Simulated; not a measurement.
# Mg2Fe4O8, PBE: a self-consistent calculation at fixed positions

Program: an electronic-structure code (development build), plane waves with its own PAW datasets. The cell matches entry 1011245 of the Crystallography Open Database, at 1.037 times its volume per atom.

## Input

Lengths are in Å, energies in eV and positions fractional. Keys for the starting density, mixing and convergence are left out.

```yaml
crystal:
  lattice:
    - [0.0, 4.230806, 4.230806]
    - [4.230806, 0.0, 4.230806]
    - [4.230806, 4.230806, 0.0]
  atoms:
    - { symbol: Mg, position: [0.0, 0.0, 0.0] }
    - { symbol: Mg, position: [0.25, 0.25, 0.25] }
    - { symbol: Fe, position: [0.625, 0.625, 0.625] }
    - { symbol: Fe, position: [0.125, 0.625, 0.625] }
    - { symbol: Fe, position: [0.625, 0.625, 0.125] }
    - { symbol: Fe, position: [0.625, 0.125, 0.625] }
    - { symbol: O, position: [0.375, 0.375, 0.375] }
    - { symbol: O, position: [0.375, 0.875, 0.875] }
    - { symbol: O, position: [0.375, 0.375, 0.875] }
    - { symbol: O, position: [0.875, 0.375, 0.875] }
    - { symbol: O, position: [0.875, 0.375, 0.375] }
    - { symbol: O, position: [0.875, 0.875, 0.875] }
    - { symbol: O, position: [0.375, 0.875, 0.375] }
    - { symbol: O, position: [0.875, 0.875, 0.375] }
kpoints:
  mp_grid: { grid: [4, 4, 4], shift: [0.0, 0.0, 0.0] }
magnetization:
  spin_polarized: false
scf:
  occupations: { method: fermi_dirac }
  lower_state_search: "off"
hamiltonian:
  pseudopotentials: { kind: paw }
  xc: pbe
basis:
  ecutwfc: 420
```

## Result

- Free energy: -26306.3801 eV per cell, -1879.0272 eV per atom (its zero depends on the PAW datasets)
- Energy extrapolated to zero smearing: -26306.0210 eV per cell
- Valence electrons: 132
- k-points at the start of the run: 8
- Spin: not polarised

Electrons near each atom are the smooth valence density's integral over a sphere (radii in Å: Mg 1.40, Fe 1.40, O 0.95). The spheres may overlap, only waves up to 11 Å⁻¹ are summed, and the values aren't ionic charges.

| Atom | Electrons |
|---|---|
| Mg 1 | 10.80 |
| Mg 2 | 10.80 |
| Fe 3 | 15.59 |
| Fe 4 | 15.59 |
| Fe 5 | 15.59 |
| Fe 6 | 15.59 |
| O 7 | 5.62 |
| O 8 | 5.62 |
| O 9 | 5.62 |
| O 10 | 5.62 |
| O 11 | 5.62 |
| O 12 | 5.62 |
| O 13 | 5.62 |
| O 14 | 5.62 |

Long-wave Fourier components of the smooth valence density, as its integral over the cell times exp(-iG·r), in electrons:

| h k l | d, Å | Re | Im |
|---|---|---|---|
| 0 0 1 | 4.885 | -11.0 | 11.0 |
| 0 1 0 | 4.885 | -11.0 | 11.0 |
| 1 0 0 | 4.885 | -11.0 | 11.0 |
| 1 1 1 | 4.885 | -11.0 | -11.0 |
| 0 1 -1 | 2.992 | 14.2 | 0.00 |
| 1 0 -1 | 2.992 | 14.2 | 0.00 |
| 1 1 2 | 2.992 | 14.2 | 0.00 |
| 1 2 1 | 2.992 | 14.2 | 0.00 |
| 1 -1 0 | 2.992 | 14.2 | 0.00 |
| 2 1 1 | 2.992 | 14.2 | 0.00 |
| 0 1 2 | 2.551 | 21.1 | 21.1 |
| 0 2 1 | 2.551 | 21.1 | 21.1 |
| 1 0 2 | 2.551 | 21.1 | 21.1 |
| 1 1 -1 | 2.551 | 21.1 | -21.1 |

This state isn't known to be the ground state.
